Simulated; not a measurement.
# Se8Cr2Nb4, PBE: a self-consistent calculation at fixed positions

Program: an electronic-structure code (development build), plane waves with its own PAW datasets. The cell is a slab in vacuum. It was generated, and needn't be a real material.

## Input

Lengths are in Å, energies in eV and positions fractional. Keys for the starting density, mixing and convergence are left out.

```yaml
crystal:
  lattice:
    - [3.409421, 0.0, 0.0]
    - [-1.670846, 6.541286, 0.0]
    - [0.0, 0.0, 22.356721]
  atoms:
    - { symbol: Se, position: [0.49606, 0.968885, 0.198676] }
    - { symbol: Se, position: [0.309729, 0.568701, 0.451515] }
    - { symbol: Se, position: [0.246346, 0.410863, 0.213516] }
    - { symbol: Se, position: [0.038716, 0.044417, 0.46399] }
    - { symbol: Cr, position: [0.871092, 0.707242, 0.198856] }
    - { symbol: Cr, position: [0.68306, 0.299224, 0.449532] }
    - { symbol: Se, position: [0.821235, 0.673794, 0.090779] }
    - { symbol: Se, position: [0.659781, 0.296223, 0.332783] }
    - { symbol: Se, position: [0.053464, 0.117172, 0.062178] }
    - { symbol: Se, position: [0.916427, 0.712344, 0.312843] }
    - { symbol: Nb, position: [0.244132, 0.472846, 0.034097] }
    - { symbol: Nb, position: [0.116662, 0.100611, 0.279239] }
    - { symbol: Nb, position: [0.642455, 0.31054, 0.127523] }
    - { symbol: Nb, position: [0.422085, 0.937588, 0.371282] }
kpoints:
  mp_grid: { grid: [5, 3, 1], shift: [0.0, 0.5, 0.0] }
magnetization:
  spin_polarized: false
scf:
  occupations: { method: fermi_dirac }
  lower_state_search: "off"
hamiltonian:
  pseudopotentials: { kind: paw }
  xc: pbe
basis:
  ecutwfc: 420
```

## Result

- Free energy: -68721.0564 eV per cell, -4908.6469 eV per atom (its zero depends on the PAW datasets)
- Energy extrapolated to zero smearing: -68720.8150 eV per cell
- Valence electrons: 208
- k-points at the start of the run: 8
- Spin: not polarised

Electrons near each atom are the smooth valence density's integral over a sphere (radii in Å: Se 1.40, Cr 1.40, Nb 1.40). The spheres may overlap, only waves up to 11 Å⁻¹ are summed, and the values aren't ionic charges.

| Atom | Electrons |
|---|---|
| Se 1 | 15.36 |
| Se 2 | 15.00 |
| Se 3 | 15.32 |
| Se 4 | 15.17 |
| Cr 5 | 13.57 |
| Cr 6 | 13.46 |
| Se 7 | 15.38 |
| Se 8 | 15.45 |
| Se 9 | 15.26 |
| Se 10 | 15.26 |
| Nb 11 | 11.53 |
| Nb 12 | 11.84 |
| Nb 13 | 11.56 |
| Nb 14 | 11.52 |

Long-wave Fourier components of the smooth valence density, as its integral over the cell times exp(-iG·r), in electrons:

| h k l | d, Å | Re | Im |
|---|---|---|---|
| 0 0 1 | 22.357 | -6.51 | -133 |
| 0 0 2 | 11.178 | -2.11 | -2.05 |
| 0 0 3 | 7.452 | -12.8 | -39.6 |
| 0 1 0 | 6.541 | -3.75 | -13.8 |
| 0 1 1 | 6.278 | -14.0 | 4.13 |
| 0 1 -1 | 6.278 | -7.98 | 5.94 |
| 0 1 2 | 5.646 | -2.66 | -3.88 |
| 0 1 -2 | 5.646 | -12.7 | -22.2 |
| 0 0 4 | 5.589 | 10.6 | 5.70 |
| 0 1 3 | 4.916 | -8.12 | 4.49 |
| 0 1 -3 | 4.916 | 13.1 | -8.35 |
| 0 0 5 | 4.471 | -9.44 | -40.2 |
| 0 1 4 | 4.249 | -2.49 | -7.30 |
| 0 1 -4 | 4.249 | 0.79 | -3.71 |

This state isn't known to be the ground state.
